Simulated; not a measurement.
# TeNb3S6, RPBE: a self-consistent calculation at fixed positions

Program: an electronic-structure code (development build), plane waves with its own PAW datasets. The cell is a known structure type with other elements put in, at an estimated volume. It was generated, and needn't be a real material.

## Input

Lengths are in Å, energies in eV and positions fractional. Keys for the starting density, mixing and convergence are left out.

```yaml
crystal:
  lattice:
    - [3.089587, 5.351316, 0.0]
    - [-3.089587, 5.351316, 0.0]
    - [-3.089587, 1.783768, 5.550576]
  atoms:
    - { symbol: Te, position: [0.70847, 0.58306, 0.12551] }
    - { symbol: Nb, position: [0.50655, 0.9869, 0.51975] }
    - { symbol: Nb, position: [0.2144, 0.5712, 0.6432] }
    - { symbol: Nb, position: [0.01272, 0.97456, 0.03806] }
    - { symbol: S, position: [0.9143, 0.4711, 0.8535] }
    - { symbol: S, position: [0.6146, 0.0608, 0.8535] }
    - { symbol: S, position: [0.3246, 0.7611, 0.8535] }
    - { symbol: S, position: [0.4383, 0.7511, 0.3359] }
    - { symbol: S, position: [0.8106, 0.1024, 0.3359] }
    - { symbol: S, position: [0.087, 0.4747, 0.3359] }
kpoints:
  mp_grid: { grid: [4, 4, 3], shift: [0.0, 0.5, 0.5] }
magnetization:
  spin_polarized: false
scf:
  occupations: { method: fermi_dirac }
  lower_state_search: "off"
hamiltonian:
  pseudopotentials: { kind: paw }
  xc: rpbe
basis:
  ecutwfc: 420
```

## Result

- Free energy: -26100.9019 eV per cell, -2610.0902 eV per atom (its zero depends on the PAW datasets)
- Energy extrapolated to zero smearing: -26100.7785 eV per cell
- Valence electrons: 91
- k-points at the start of the run: 24
- Spin: not polarised

Electrons near each atom are the smooth valence density's integral over a sphere (radii in Å: Te 1.40, Nb 1.40, S 1.32). The spheres may overlap, only waves up to 11 Å⁻¹ are summed, and the values aren't ionic charges.

| Atom | Electrons |
|---|---|
| Te 1 | 14.70 |
| Nb 2 | 11.39 |
| Nb 3 | 11.38 |
| Nb 4 | 11.49 |
| S 5 | 5.68 |
| S 6 | 5.68 |
| S 7 | 5.68 |
| S 8 | 5.66 |
| S 9 | 5.66 |
| S 10 | 5.66 |

Long-wave Fourier components of the smooth valence density, as its integral over the cell times exp(-iG·r), in electrons:

| h k l | d, Å | Re | Im |
|---|---|---|---|
| 0 0 1 | 5.551 | 3.90 | -3.22 |
| 0 1 1 | 5.095 | -1.27 | 3.54 |
| 1 0 0 | 5.095 | -1.28 | 3.52 |
| 1 1 0 | 5.095 | -1.28 | -3.52 |
| 0 1 0 | 4.502 | -0.93 | 15.2 |
| 1 0 -1 | 4.502 | -0.93 | 15.2 |
| 1 1 1 | 4.502 | -0.93 | -15.2 |
| 1 1 -1 | 3.286 | 22.3 | -9.66 |
| 0 1 2 | 3.286 | 22.3 | 9.66 |
| 1 0 1 | 3.286 | 22.3 | 9.66 |
| 1 -1 -1 | 3.090 | 22.5 | -0.17 |
| 1 2 1 | 3.090 | 22.5 | -0.18 |
| 2 1 0 | 3.090 | 22.5 | 0.18 |
| 0 1 -1 | 2.828 | -2.53 | 1.57 |

This state isn't known to be the ground state.
